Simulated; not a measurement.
# Ni4Li2Sn2, r2SCAN: a self-consistent calculation at fixed positions

Program: an electronic-structure code (development build), plane waves with its own PAW datasets. The cell is strained, with displaced atoms. It was generated, and needn't be a real material.

## Input

Lengths are in Å, energies in eV and positions fractional. Keys for the starting density, mixing and convergence are left out.

```yaml
crystal:
  lattice:
    - [-3.028934, -0.003192, 2.977424]
    - [2.989199, -0.019087, 2.93769]
    - [-0.015895, 6.001552, -0.022279]
  atoms:
    - { symbol: Ni, position: [0.981367, 0.494652, 0.240664] }
    - { symbol: Ni, position: [0.499595, 0.011797, 0.764287] }
    - { symbol: Ni, position: [0.986677, 0.506964, 0.745537] }
    - { symbol: Ni, position: [0.504073, 0.005334, 0.250326] }
    - { symbol: Li, position: [0.017387, 0.009452, 0.483756] }
    - { symbol: Li, position: [0.501854, 0.495509, 0.989817] }
    - { symbol: Sn, position: [0.997777, 0.998063, 0.008151] }
    - { symbol: Sn, position: [0.487781, 0.491297, 0.49384] }
kpoints:
  mp_grid: { grid: [4, 4, 3], shift: [0.0, 0.5, 0.0] }
magnetization:
  spin_polarized: false
scf:
  occupations: { method: fermi_dirac, width: 0.0172 }
  lower_state_search: "off"
hamiltonian:
  pseudopotentials: { kind: paw }
  xc: r2scan
basis:
  ecutwfc: 500
```

## Result

- Free energy: -35870.3386 eV per cell, -4483.7923 eV per atom (its zero depends on the PAW datasets)
- Energy extrapolated to zero smearing: -35870.3361 eV per cell
- Valence electrons: 106
- k-points at the start of the run: 24
- Spin: not polarised

Electrons near each atom are the smooth valence density's integral over a sphere (radii in Å: Ni 1.38, Li 1.40, Sn 1.40). The spheres may overlap, only waves up to 11 Å⁻¹ are summed, and the values aren't ionic charges.

| Atom | Electrons |
|---|---|
| Ni 1 | 17.76 |
| Ni 2 | 17.67 |
| Ni 3 | 17.67 |
| Ni 4 | 17.77 |
| Li 5 | 3.19 |
| Li 6 | 3.24 |
| Sn 7 | 12.67 |
| Sn 8 | 12.60 |

Long-wave Fourier components of the smooth valence density, as its integral over the cell times exp(-iG·r), in electrons:

| h k l | d, Å | Re | Im |
|---|---|---|---|
| 0 0 1 | 6.001 | 1.98 | -1.22 |
| 1 0 0 | 4.247 | -0.14 | 2.61 |
| 0 1 0 | 4.190 | -0.02 | -2.16 |
| 1 0 -1 | 3.469 | 12.5 | 1.48 |
| 1 0 1 | 3.464 | 14.2 | 0.81 |
| 0 1 -1 | 3.450 | 15.5 | 1.09 |
| 0 1 1 | 3.421 | 14.3 | -0.04 |
| 1 -1 0 | 3.009 | -34.4 | -4.04 |
| 0 0 2 | 3.001 | -34.3 | 0.57 |
| 1 1 0 | 2.957 | -34.3 | 0.18 |
| 1 -1 1 | 2.696 | -0.06 | -0.83 |
| 1 -1 -1 | 2.684 | -2.97 | 0.35 |
| 1 1 -1 | 2.661 | 0.14 | 0.34 |
| 1 1 1 | 2.645 | -2.97 | -1.25 |

This state isn't known to be the ground state.
